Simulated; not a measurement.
# Yb2Au4, a composed functional: a self-consistent calculation at fixed positions

Program: an electronic-structure code (development build), plane waves with its own PAW datasets. The cell is a known structure type with other elements put in, at an estimated volume. It was generated, and needn't be a real material.

## Input

Lengths are in Å, energies in eV and positions fractional. Keys for the starting density, mixing and convergence are left out.

```yaml
crystal:
  lattice:
    - [-2.378708, 3.810198, 3.937118]
    - [4.757415, 0.0, 0.0]
    - [2.378708, 3.810198, -3.937118]
  atoms:
    - { symbol: Yb, position: [0.8003, 0.5503, 0.6997] }
    - { symbol: Yb, position: [0.1997, 0.4497, 0.3003] }
    - { symbol: Au, position: [0.2228, 0.1641, 0.8946] }
    - { symbol: Au, position: [0.6054, 0.1641, 0.2772] }
    - { symbol: Au, position: [0.7772, 0.8359, 0.1054] }
    - { symbol: Au, position: [0.3946, 0.8359, 0.7228] }
kpoints:
  mp_grid: { grid: [2, 3, 2], shift: [0, 0, 0] }
magnetization:
  spin_polarized: false
scf:
  occupations: { method: fermi_dirac }
hamiltonian:
  pseudopotentials: { kind: paw }
  xc: { preset: r2scan0, exx: 0.356 }
basis:
  ecutwfc: 500
```

## Result

The hybrid ran on the mesh above. Its free energy and density were then corrected to a 4×5×4 mesh, by adding the change that an r2SCAN run showed between the two meshes.

- Free energy: -80237.7325 eV per cell, -13372.9554 eV per atom (its zero depends on the PAW datasets)
- Valence electrons: 124
- k-points at the start of the run: 6
- Spin: not polarised

Electrons near each atom are the smooth valence density's integral over a sphere (radii in Å: Yb 1.40, Au 1.40). The spheres may overlap, only waves up to 11 Å⁻¹ are summed, and the values aren't ionic charges.

| Atom | Electrons |
|---|---|
| Yb 1 | 22.04 |
| Yb 2 | 22.04 |
| Au 3 | 17.94 |
| Au 4 | 17.94 |
| Au 5 | 17.94 |
| Au 6 | 17.94 |

Long-wave Fourier components of the smooth valence density, as the integral over the cell of the density times exp(-iG·r), in electrons:

| h k l | d, Å | Re | Im |
|---|---|---|---|
| 0 0 1 | 5.476 | 7.23 | 0.00 |
| 1 0 0 | 5.476 | -7.23 | 0.00 |
| 0 1 0 | 4.072 | -6.45 | 0.00 |
| 1 -1 -1 | 4.072 | -6.50 | 0.00 |
| 0 1 1 | 4.035 | -0.03 | 0.00 |
| 1 -1 0 | 4.035 | 0.03 | 0.00 |
| 1 0 -1 | 3.937 | 3.56 | 0.00 |
| 1 0 1 | 3.810 | 4.43 | 0.00 |
| 0 1 -1 | 2.818 | 32.9 | 0.00 |
| 1 1 0 | 2.818 | -32.9 | 0.00 |
| 1 -1 -2 | 2.818 | 32.9 | 0.00 |
| 2 -1 -1 | 2.818 | -32.9 | 0.00 |
| 1 1 1 | 2.782 | 46.9 | 0.00 |
| 1 -1 1 | 2.782 | 46.9 | 0.00 |

This state isn't known to be the ground state.
